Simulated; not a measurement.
# Tl2Hg2, a composed functional: a self-consistent calculation at fixed positions

Program: an electronic-structure code (development build), plane waves with its own PAW datasets. The cell is strained, with displaced atoms. It was generated, and needn't be a real material.

## Input

Lengths are in Å, energies in eV and positions fractional. Keys for the starting density, mixing and convergence are left out.

```yaml
crystal:
  lattice:
    - [3.616261, -0.021639, -3.586058]
    - [-0.019114, 3.614016, 0.002524]
    - [3.586939, -0.01659, 3.556735]
  atoms:
    - { symbol: Tl, position: [0.070432, 0.496211, 0.492699] }
    - { symbol: Tl, position: [0.527828, 0.463891, 0.021611] }
    - { symbol: Hg, position: [0.059784, 0.924803, 0.009769] }
    - { symbol: Hg, position: [0.471378, 0.912144, 0.480908] }
kpoints:
  mp_grid: { grid: [4, 5, 4], shift: [0.0, 0.0, 0.0] }
magnetization:
  spin_polarized: false
scf:
  occupations: { method: gaussian, width: 0.0126 }
  lower_state_search: "off"
hamiltonian:
  pseudopotentials: { kind: paw }
  xc: { exchange: { rpbe: 0.46, pbe: 0.54 }, correlation: pbesol }
basis:
  ecutwfc: 420
```

## Result

- Free energy: -50604.9202 eV per cell, -12651.2300 eV per atom (its zero depends on the PAW datasets)
- Energy extrapolated to zero smearing: -50604.9201 eV per cell
- Valence electrons: 66
- k-points at the start of the run: 42
- Spin: not polarised

Electrons near each atom are the smooth valence density's integral over a sphere (radii in Å: Tl 1.40, Hg 1.40). The spheres may overlap, only waves up to 11 Å⁻¹ are summed, and the values aren't ionic charges.

| Atom | Electrons |
|---|---|
| Tl 1 | 11.45 |
| Tl 2 | 11.36 |
| Hg 3 | 18.67 |
| Hg 4 | 18.76 |

Long-wave Fourier components of the smooth valence density, as its integral over the cell times exp(-iG·r), in electrons:

| h k l | d, Å | Re | Im |
|---|---|---|---|
| 1 0 0 | 5.093 | -1.71 | -11.7 |
| 0 0 1 | 5.051 | 0.02 | -4.84 |
| 0 1 0 | 3.614 | 8.67 | 11.9 |
| 1 0 1 | 3.601 | 11.2 | 3.83 |
| 1 0 -1 | 3.571 | 12.3 | 0.59 |
| 1 -1 0 | 2.959 | -3.16 | -4.39 |
| 0 1 -1 | 2.948 | -0.14 | -1.44 |
| 1 1 0 | 2.936 | 3.69 | -3.94 |
| 0 1 1 | 2.930 | 1.68 | -2.88 |
| 1 -1 1 | 2.565 | 27.1 | -16.4 |
| 2 0 0 | 2.546 | 26.7 | -9.81 |
| 1 -1 -1 | 2.542 | 27.3 | -16.9 |
| 1 1 -1 | 2.538 | 29.8 | 6.35 |
| 1 1 1 | 2.538 | 28.4 | 5.89 |

This state isn't known to be the ground state.
